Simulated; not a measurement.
# CrCaF6, r2SCAN: a self-consistent calculation at fixed positions

Program: an electronic-structure code (development build), plane waves with its own PAW datasets. The cell is disordered. It was generated, and needn't be a real material.

## Input

Lengths are in Å, energies in eV and positions fractional. Keys for the starting density, mixing and convergence are left out.

```yaml
crystal:
  lattice:
    - [5.292633, 0.118551, -1.463396]
    - [0.169394, 4.523577, 0.508905]
    - [0.616932, 0.148042, 4.867773]
  atoms:
    - { symbol: Cr, position: [0.85513, 0.973818, 0.224443] }
    - { symbol: Ca, position: [0.500071, 0.299408, 0.625309] }
    - { symbol: F, position: [0.03619, 0.45364, 0.317826] }
    - { symbol: F, position: [0.008113, 0.184204, 0.66734] }
    - { symbol: F, position: [0.556997, 0.58711, 0.094897] }
    - { symbol: F, position: [0.856268, 0.80991, 0.749729] }
    - { symbol: F, position: [0.207039, 0.546591, 0.000197] }
    - { symbol: F, position: [0.197099, 0.808551, 0.650569] }
kpoints:
  mp_grid: { grid: [4, 4, 4], shift: [0.5, 0.5, 0.0] }
magnetization:
  spin_polarized: false
scf:
  occupations: { method: methfessel_paxton, width: 0.0433 }
  lower_state_search: "off"
hamiltonian:
  pseudopotentials: { kind: paw }
  xc: r2scan
basis:
  ecutwfc: 500
```

## Result

- Free energy: -10051.5408 eV per cell, -1256.4426 eV per atom (its zero depends on the PAW datasets)
- Energy extrapolated to zero smearing: -10051.5411 eV per cell
- Valence electrons: 66
- k-points at the start of the run: 32
- Spin: not polarised

Electrons near each atom are the smooth valence density's integral over a sphere (radii in Å: Cr 1.40, Ca 1.40, F 0.96). The spheres may overlap, only waves up to 11 Å⁻¹ are summed, and the values aren't ionic charges.

| Atom | Electrons |
|---|---|
| Cr 1 | 12.31 |
| Ca 2 | 8.11 |
| F 3 | 6.56 |
| F 4 | 6.59 |
| F 5 | 6.62 |
| F 6 | 6.61 |
| F 7 | 6.51 |
| F 8 | 6.60 |

Long-wave Fourier components of the smooth valence density, as its integral over the cell times exp(-iG·r), in electrons:

| h k l | d, Å | Re | Im |
|---|---|---|---|
| 1 0 0 | 5.430 | 14.3 | 2.47 |
| 0 0 1 | 4.803 | -1.22 | 1.84 |
| 0 1 0 | 4.501 | -1.66 | 4.53 |
| 1 0 -1 | 3.895 | -12.3 | 3.90 |
| 0 1 1 | 3.564 | -6.17 | 11.6 |
| 1 1 0 | 3.552 | 9.59 | 14.9 |
| 1 -1 0 | 3.385 | 10.4 | 9.57 |
| 1 0 1 | 3.359 | 3.68 | -0.79 |
| 1 -1 -1 | 3.081 | -8.51 | 9.07 |
| 0 1 -1 | 3.062 | -7.24 | 5.38 |
| 1 1 1 | 2.887 | 1.89 | 5.14 |
| 1 1 -1 | 2.826 | -0.97 | -0.91 |
| 2 0 0 | 2.715 | 6.74 | 1.44 |
| 1 -1 1 | 2.532 | 15.9 | 7.32 |

This state isn't known to be the ground state.
